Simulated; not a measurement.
# MgNi2Sn, PBE with spin-orbit coupling: a self-consistent calculation at fixed positions

Program: an electronic-structure code (development build), plane waves with its own PAW datasets. The cell is a crystal's, with a point defect. It was generated, and needn't be a real material.

## Input

Lengths are in Å, energies in eV and positions fractional. Keys for the starting density, mixing and convergence are left out.

```yaml
crystal:
  lattice:
    - [0.033435, 3.044462, 3.002497]
    - [3.116187, -0.018419, 3.054351]
    - [3.149955, 3.130085, -0.052188]
  atoms:
    - { symbol: Mg, position: [0.487688, 0.584625, 0.49549] }
    - { symbol: Ni, position: [0.96819, 0.011982, 0.985903], spin: 2, spin_axis: [0.70929, 0.70482, -0.01175] }
    - { symbol: Sn, position: [0.256382, 0.266663, 0.23284] }
    - { symbol: Ni, position: [0.723735, 0.710541, 0.779288], spin: -2, spin_axis: [0.70929, 0.70482, -0.01175] }
kpoints:
  mp_grid: { grid: [5, 5, 5], shift: [0.0, 0.5, 0.0] }
magnetization:
  noncollinear: true
  spin_orbit: true
scf:
  occupations: { method: fermi_dirac, width: 0.0145 }
hamiltonian:
  pseudopotentials: { kind: paw_fr }
  xc: pbe
basis:
  ecutwfc: 420
```

## Result

- Free energy: -19629.7675 eV per cell, -4907.4419 eV per atom (its zero depends on the PAW datasets)
- Energy extrapolated to zero smearing: -19629.7662 eV per cell
- Valence electrons: 60
- k-points at the start of the run: 125
- Spin: spinor wavefunctions, with every site's spin moment under 0.01 μB

Electrons near each atom are the smooth valence density's integral over a sphere (radii in Å: Mg 1.40, Ni 1.38, Sn 1.40). The spheres may overlap, only waves up to 11 Å⁻¹ are summed, and the values aren't ionic charges.

| Atom | Electrons |
|---|---|
| Mg 1 | 9.46 |
| Ni 2 | 17.70 |
| Sn 3 | 12.51 |
| Ni 4 | 17.62 |

Long-wave Fourier components of the smooth valence density, as its integral over the cell times exp(-iG·r), in electrons:

| h k l | d, Å | Re | Im |
|---|---|---|---|
| 0 0 1 | 3.632 | 10.8 | 6.24 |
| 0 1 0 | 3.581 | 3.48 | 7.78 |
| 1 1 1 | 3.551 | 11.1 | 1.31 |
| 1 0 0 | 3.501 | 3.95 | 7.53 |
| 0 1 1 | 3.116 | -2.09 | -4.27 |
| 1 0 1 | 3.095 | -1.77 | 4.41 |
| 1 1 0 | 3.053 | -0.71 | -5.82 |
| 1 1 2 | 2.220 | 33.7 | 1.95 |
| 0 1 -1 | 2.211 | 32.4 | -1.55 |
| 1 2 1 | 2.181 | 30.2 | 0.96 |
| 1 0 -1 | 2.180 | 33.4 | 4.54 |
| 1 -1 0 | 2.172 | 32.6 | 5.92 |
| 2 1 1 | 2.138 | 31.5 | 6.21 |
| 1 0 2 | 1.894 | 0.95 | -2.11 |

This state isn't known to be the ground state.
